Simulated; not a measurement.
# Nd2O2S, PBEsol with spin-orbit coupling: a self-consistent calculation at fixed positions

Program: an electronic-structure code (development build), plane waves with its own PAW datasets. The cell is a known structure type with other elements put in, at an estimated volume. It was generated, and needn't be a real material.

## Input

Lengths are in Å, energies in eV and positions fractional. Keys for the starting density, mixing and convergence are left out.

```yaml
crystal:
  lattice:
    - [3.89323721, 0.0, 0.0]
    - [-1.94661911, 3.3716436, 0.0]
    - [0.0, 0.0, 6.73504305]
  atoms:
    - { symbol: Nd, position: [0.33333, 0.66666, 0.2783], spin: 3, spin_axis: [0.0, 0.0, 1.0] }
    - { symbol: Nd, position: [0.66666, 0.33333, 0.7217], spin: 3, spin_axis: [0.0, 0.0, 1.0] }
    - { symbol: O, position: [0.33333, 0.66666, 0.642] }
    - { symbol: O, position: [0.66666, 0.33333, 0.358] }
    - { symbol: S, position: [0.0, 0.0, 0.0] }
kpoints:
  mp_grid: { grid: [5, 5, 3], shift: [0.0, 0.0, 0.0] }
magnetization:
  noncollinear: true
  spin_orbit: true
scf:
  occupations: { method: fermi_dirac, width: 0.1317 }
hamiltonian:
  pseudopotentials: { kind: paw_fr }
  xc: pbesol
basis:
  ecutwfc: 420
```

## Result

- Free energy: -16502.2763 eV per cell, -3300.4553 eV per atom (its zero depends on the PAW datasets)
- Energy extrapolated to zero smearing: -16501.9136 eV per cell
- Valence electrons: 46
- k-points at the start of the run: 12
- Spin: spinor wavefunctions
- Total spin moment of the cell: about (0.0, 0.0, 5.9) μB

Electrons near each atom are the smooth valence density's integral over a sphere (radii in Å: Nd 1.40, O 0.95, S 1.32). The spheres may overlap, only waves up to 11 Å⁻¹ are summed, and the values aren't ionic charges. The spin moments are the program's own, under a smooth weight round each atom that overlaps its neighbours', so an atom can show some of a neighbour's spin and they needn't add up to the total.

| Atom | Electrons | Spin moment (x, y, z), μB |
|---|---|---|
| Nd 1 | 11.61 | 0.00, 0.00, 2.75 |
| Nd 2 | 11.61 | 0.00, 0.00, 2.75 |
| O 3 | 5.67 | 0.00, 0.00, 0.03 |
| O 4 | 5.67 | 0.00, 0.00, 0.03 |
| S 5 | 5.39 | 0.00, 0.00, -0.05 |

Long-wave Fourier components of the smooth valence density, as its integral over the cell times exp(-iG·r), in electrons:

| h k l | d, Å | Re | Im |
|---|---|---|---|
| 0 0 1 | 6.735 | -6.10 | 0.00 |
| 1 0 0 | 3.372 | -9.21 | 0.00 |
| 0 1 0 | 3.372 | -9.21 | 0.00 |
| 1 -1 0 | 3.372 | -9.21 | 0.00 |
| 0 0 2 | 3.368 | -12.9 | 0.00 |
| 0 1 1 | 3.015 | 11.9 | 0.00 |
| 0 1 -1 | 3.015 | 1.63 | 0.00 |
| 1 0 1 | 3.015 | 1.63 | 0.00 |
| 1 0 -1 | 3.015 | 11.9 | 0.00 |
| 1 -1 1 | 3.015 | 11.9 | 0.00 |
| 1 -1 -1 | 3.015 | 1.63 | 0.00 |
| 0 1 2 | 2.383 | 10.2 | 0.00 |
| 0 1 -2 | 2.383 | 3.19 | 0.00 |
| 1 0 2 | 2.383 | 3.19 | 0.00 |

This state isn't known to be the ground state. An open f shell has many self-consistent states, and a run often ends in a higher one.
